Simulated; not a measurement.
# B2Na2P4K4, PBE: a self-consistent calculation at fixed positions

Program: an electronic-structure code (development build), plane waves with its own PAW datasets. The cell is a crystal's, with a point defect. It was generated, and needn't be a real material.

## Input

Lengths are in Å, energies in eV and positions fractional. Keys for the starting density, mixing and convergence are left out.

```yaml
crystal:
  lattice:
    - [0.009712, 4.897394, -0.031896]
    - [6.150432, -2.436505, 0.096498]
    - [-0.190652, 2.514692, -10.230662]
  atoms:
    - { symbol: B, position: [0.500862, 0.986179, 0.008478] }
    - { symbol: Na, position: [0.256105, 0.459099, 0.888938] }
    - { symbol: Na, position: [0.718685, 0.543306, 0.131396] }
    - { symbol: P, position: [0.445198, 0.267023, 0.375915] }
    - { symbol: P, position: [0.531635, 0.713074, 0.632989] }
    - { symbol: K, position: [0.996076, 0.840411, 0.812238] }
    - { symbol: K, position: [0.065437, 0.167612, 0.174679] }
    - { symbol: P, position: [0.502764, 0.511322, 0.503783] }
    - { symbol: P, position: [0.309192, 0.740979, 0.087815] }
    - { symbol: B, position: [0.65512, 0.278216, 0.915951] }
    - { symbol: K, position: [0.151642, 0.745134, 0.413122] }
    - { symbol: K, position: [0.827034, 0.237025, 0.581104] }
kpoints:
  mp_grid: { grid: [4, 3, 2], shift: [0.0, 0.0, 0.0] }
magnetization:
  spin_polarized: false
scf:
  occupations: { method: gaussian, width: 0.124 }
  lower_state_search: "off"
hamiltonian:
  pseudopotentials: { kind: paw }
  xc: pbe
basis:
  ecutwfc: 420
```

## Result

- Free energy: -12454.8845 eV per cell, -1037.9070 eV per atom (its zero depends on the PAW datasets)
- Energy extrapolated to zero smearing: -12454.8521 eV per cell
- Valence electrons: 80
- k-points at the start of the run: 14
- Spin: not polarised

Electrons near each atom are the smooth valence density's integral over a sphere (radii in Å: B 1.15, Na 1.40, P 1.39, K 1.40). The spheres may overlap, only waves up to 11 Å⁻¹ are summed, and the values aren't ionic charges.

| Atom | Electrons |
|---|---|
| B 1 | 2.73 |
| Na 2 | 8.37 |
| Na 3 | 8.36 |
| P 4 | 4.70 |
| P 5 | 5.00 |
| K 6 | 7.85 |
| K 7 | 7.87 |
| P 8 | 5.52 |
| P 9 | 4.78 |
| B 10 | 2.23 |
| K 11 | 7.89 |
| K 12 | 7.87 |

Long-wave Fourier components of the smooth valence density, as the integral over the cell of the density times exp(-iG·r), in electrons:

| h k l | d, Å | Re | Im |
|---|---|---|---|
| 0 0 1 | 10.211 | 3.41 | -1.59 |
| 0 1 0 | 6.153 | -11.0 | 1.77 |
| 0 1 -1 | 5.347 | 1.16 | -0.06 |
| 0 1 1 | 5.196 | -5.20 | 1.47 |
| 0 0 2 | 5.105 | 6.99 | -2.07 |
| 1 -1 1 | 4.458 | -1.14 | -0.65 |
| 1 0 1 | 4.447 | -0.28 | -2.14 |
| 1 0 0 | 4.447 | 3.82 | -3.74 |
| 1 -1 0 | 4.412 | 2.74 | -0.98 |
| 0 1 -2 | 3.993 | -0.81 | -0.36 |
| 0 1 2 | 3.868 | -10.6 | -1.60 |
| 1 -1 2 | 3.821 | -4.99 | 1.61 |
| 1 0 2 | 3.787 | 9.28 | 1.65 |
| 1 0 -1 | 3.786 | 1.68 | -3.75 |

This state isn't known to be the ground state.
